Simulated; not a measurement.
# Hg2Pd2V2O8, revPBE: a self-consistent calculation at fixed positions

Program: an electronic-structure code (development build), plane waves with its own PAW datasets. The cell is a known structure type with other elements put in, at an estimated volume. It was generated, and needn't be a real material.

## Input

Lengths are in Å, energies in eV and positions fractional. Keys for the starting density, mixing and convergence are left out.

```yaml
crystal:
  lattice:
    - [0.0, 5.415911, 0.0]
    - [4.830248, -2.707955, 0.0]
    - [0.550299, 0.0, -6.898362]
  atoms:
    - { symbol: Hg, position: [0.0005, 0.0, 0.5] }
    - { symbol: Hg, position: [0.9999, 0.0, 0.0] }
    - { symbol: Pd, position: [0.63863, 0.27806, 0.24478] }
    - { symbol: Pd, position: [0.36057, 0.72194, 0.75522] }
    - { symbol: V, position: [0.68256, 0.37192, 0.7516] }
    - { symbol: V, position: [0.31064, 0.62808, 0.2484] }
    - { symbol: O, position: [0.341, 0.282, 0.7685] }
    - { symbol: O, position: [0.059, 0.718, 0.2315] }
    - { symbol: O, position: [0.9223, 0.735, 0.738] }
    - { symbol: O, position: [0.1873, 0.265, 0.262] }
    - { symbol: O, position: [0.4965, 0.751, 0.4481] }
    - { symbol: O, position: [0.7455, 0.249, 0.5519] }
    - { symbol: O, position: [0.7728, 0.2396, 0.949] }
    - { symbol: O, position: [0.5332, 0.7604, 0.051] }
kpoints:
  mp_grid: { grid: [4, 4, 3], shift: [0.0, 0.0, 0.0] }
magnetization:
  spin_polarized: false
scf:
  occupations: { method: fermi_dirac }
  lower_state_search: "off"
hamiltonian:
  pseudopotentials: { kind: paw }
  xc: revpbe
basis:
  ecutwfc: 420
```

## Result

- Free energy: -51979.3040 eV per cell, -3712.8074 eV per atom (its zero depends on the PAW datasets)
- Energy extrapolated to zero smearing: -51979.1768 eV per cell
- Valence electrons: 150
- k-points at the start of the run: 17
- Spin: not polarised

Electrons near each atom are the smooth valence density's integral over a sphere (radii in Å: Hg 1.40, Pd 1.40, V 1.40, O 0.95). The spheres may overlap, only waves up to 11 Å⁻¹ are summed, and the values aren't ionic charges.

| Atom | Electrons |
|---|---|
| Hg 1 | 18.71 |
| Hg 2 | 18.57 |
| Pd 3 | 17.01 |
| Pd 4 | 17.01 |
| V 5 | 15.00 |
| V 6 | 15.00 |
| O 7 | 5.73 |
| O 8 | 5.73 |
| O 9 | 5.74 |
| O 10 | 5.74 |
| O 11 | 5.70 |
| O 12 | 5.70 |
| O 13 | 5.73 |
| O 14 | 5.73 |

Long-wave Fourier components of the smooth valence density, as its integral over the cell times exp(-iG·r), in electrons:

| h k l | d, Å | Re | Im |
|---|---|---|---|
| 0 0 1 | 6.898 | 1.78 | 0.00 |
| 0 1 0 | 4.815 | 10.4 | 0.00 |
| 1 0 0 | 4.721 | 3.92 | 2.50 |
| 1 -1 0 | 4.721 | 3.92 | 2.50 |
| 0 1 1 | 4.104 | -6.97 | 0.00 |
| 1 0 1 | 3.969 | -4.11 | -1.24 |
| 1 -1 -1 | 3.969 | -4.11 | -1.24 |
| 1 0 -1 | 3.827 | 4.12 | 2.37 |
| 1 -1 1 | 3.827 | 4.12 | 2.37 |
| 0 1 -1 | 3.809 | 6.86 | 0.00 |
| 0 0 2 | 3.449 | -19.5 | 0.00 |
| 0 1 2 | 2.916 | 44.5 | 0.00 |
| 1 0 2 | 2.838 | 33.8 | 13.1 |
| 1 -1 -2 | 2.838 | 33.8 | 13.1 |

This state isn't known to be the ground state.
